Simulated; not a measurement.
# Rb3Au3Sb2, r2SCAN: a self-consistent calculation at fixed positions

Program: an electronic-structure code (development build), plane waves with its own PAW datasets. The cell matches entry 1510512 of the Crystallography Open Database, at 0.997 times its volume per atom.

## Input

Lengths are in Å, energies in eV and positions fractional. Keys for the starting density, mixing and convergence are left out.

```yaml
crystal:
  lattice:
    - [3.218545, 5.574682, 0.0]
    - [-3.218545, 5.574682, 0.0]
    - [-3.218545, 1.858224, 7.223368]
  atoms:
    - { symbol: Rb, position: [0.5, 0.0, 0.5] }
    - { symbol: Rb, position: [0.0813, 0.8374, 0.2439] }
    - { symbol: Rb, position: [0.9187, 0.1626, 0.7561] }
    - { symbol: Au, position: [0.5, 0.5, 0.0] }
    - { symbol: Au, position: [0.0, 0.5, 0.0] }
    - { symbol: Au, position: [0.5, 0.0, 0.0] }
    - { symbol: Sb, position: [0.2471, 0.5058, 0.7413] }
    - { symbol: Sb, position: [0.7529, 0.4942, 0.2587] }
kpoints:
  mp_grid: { grid: [4, 4, 3], shift: [0.0, 0.5, 0.5] }
magnetization:
  spin_polarized: false
scf:
  occupations: { method: fermi_dirac }
  lower_state_search: "off"
hamiltonian:
  pseudopotentials: { kind: paw }
  xc: r2scan
basis:
  ecutwfc: 500
```

## Result

- Free energy: -62327.1148 eV per cell, -7790.8894 eV per atom (its zero depends on the PAW datasets)
- Energy extrapolated to zero smearing: -62327.1147 eV per cell
- Valence electrons: 114
- k-points at the start of the run: 16
- Spin: not polarised

Electrons near each atom are the smooth valence density's integral over a sphere (radii in Å: Rb 1.40, Au 1.40, Sb 1.40). The spheres may overlap, only waves up to 11 Å⁻¹ are summed, and the values aren't ionic charges.

| Atom | Electrons |
|---|---|
| Rb 1 | 7.44 |
| Rb 2 | 7.48 |
| Rb 3 | 7.48 |
| Au 4 | 17.89 |
| Au 5 | 17.89 |
| Au 6 | 17.89 |
| Sb 7 | 13.28 |
| Sb 8 | 13.28 |

Long-wave Fourier components of the smooth valence density, as its integral over the cell times exp(-iG·r), in electrons:

| h k l | d, Å | Re | Im |
|---|---|---|---|
| 0 0 1 | 7.223 | 43.8 | 0.00 |
| 0 1 1 | 5.399 | -10.8 | 0.00 |
| 1 0 0 | 5.399 | -10.8 | 0.00 |
| 1 1 0 | 5.399 | -10.8 | 0.00 |
| 0 1 0 | 4.957 | -27.0 | 0.00 |
| 1 0 -1 | 4.957 | -27.0 | 0.00 |
| 1 1 1 | 4.957 | -27.0 | 0.00 |
| 1 0 1 | 3.885 | 7.70 | 0.00 |
| 0 1 2 | 3.885 | 7.70 | 0.00 |
| 1 1 -1 | 3.885 | 7.70 | 0.00 |
| 0 0 2 | 3.612 | 15.0 | 0.00 |
| 0 1 -1 | 3.422 | -23.9 | 0.00 |
| 1 0 -2 | 3.422 | -23.9 | 0.00 |
| 1 1 2 | 3.422 | -23.9 | 0.00 |

This state isn't known to be the ground state.
